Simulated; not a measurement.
# F6Rb3Y, a composed functional: a self-consistent calculation at fixed positions

Program: an electronic-structure code (development build), plane waves with its own PAW datasets. The cell matches entry 1529659 of the Crystallography Open Database, at 1.048 times its volume per atom.

## Input

Lengths are in Å, energies in eV and positions fractional. Keys for the starting density, mixing and convergence are left out.

```yaml
crystal:
  lattice:
    - [0.0, 6.652533, 0.0]
    - [6.652533, 0.0, 0.0]
    - [3.326267, 3.326267, -4.773574]
  atoms:
    - { symbol: F, position: [0.21, 0.21, 0.58] }
    - { symbol: F, position: [0.79, 0.79, 0.42] }
    - { symbol: Rb, position: [0.75, 0.25, 0.5] }
    - { symbol: Rb, position: [0.25, 0.75, 0.5] }
    - { symbol: Rb, position: [0.5, 0.5, 0.0] }
    - { symbol: F, position: [0.0, 0.29, 0.0] }
    - { symbol: F, position: [0.29, 0.0, 0.0] }
    - { symbol: F, position: [0.0, 0.71, 0.0] }
    - { symbol: F, position: [0.71, 0.0, 0.0] }
    - { symbol: "Y", position: [0.0, 0.0, 0.0] }
kpoints:
  mp_grid: { grid: [4, 4, 4], shift: [0.0, 0.0, 0.5] }
magnetization:
  spin_polarized: false
scf:
  occupations: { method: fermi_dirac }
  lower_state_search: "off"
hamiltonian:
  pseudopotentials: { kind: paw }
  xc:
    exchange: { pbe: { weight: 1.0, kappa: 0.867, mu: 0.1034 } }
    correlation: lyp
basis:
  ecutwfc: 420
```

## Result

- Free energy: -18165.5101 eV per cell, -1816.5510 eV per atom (its zero depends on the PAW datasets)
- Energy extrapolated to zero smearing: -18165.5101 eV per cell
- Valence electrons: 80
- k-points at the start of the run: 11
- Spin: not polarised

Electrons near each atom are the smooth valence density's integral over a sphere (radii in Å: F 0.96, Rb 1.40, Y 1.40). The spheres may overlap, only waves up to 11 Å⁻¹ are summed, and the values aren't ionic charges.

| Atom | Electrons |
|---|---|
| F 1 | 6.73 |
| F 2 | 6.73 |
| Rb 3 | 7.45 |
| Rb 4 | 7.45 |
| Rb 5 | 7.42 |
| F 6 | 6.77 |
| F 7 | 6.77 |
| F 8 | 6.77 |
| F 9 | 6.77 |
| Y 10 | 10.38 |

Long-wave Fourier components of the smooth valence density, as its integral over the cell times exp(-iG·r), in electrons:

| h k l | d, Å | Re | Im |
|---|---|---|---|
| 0 1 0 | 5.458 | 15.0 | 0.00 |
| 0 1 1 | 5.458 | 15.0 | 0.00 |
| 1 0 0 | 5.458 | 15.0 | 0.00 |
| 1 0 1 | 5.458 | 15.0 | 0.00 |
| 0 0 1 | 4.774 | 16.2 | 0.00 |
| 1 1 1 | 4.704 | 7.89 | 0.00 |
| 1 -1 0 | 4.704 | 7.89 | 0.00 |
| 1 1 0 | 3.351 | 4.06 | 0.00 |
| 1 1 2 | 3.351 | 4.06 | 0.00 |
| 1 -1 1 | 3.351 | 4.06 | 0.00 |
| 1 -1 -1 | 3.351 | 4.06 | 0.00 |
| 0 2 1 | 3.326 | 33.4 | 0.00 |
| 2 0 1 | 3.326 | 33.4 | 0.00 |
| 0 1 2 | 2.871 | 1.94 | 0.00 |

This state isn't known to be the ground state.
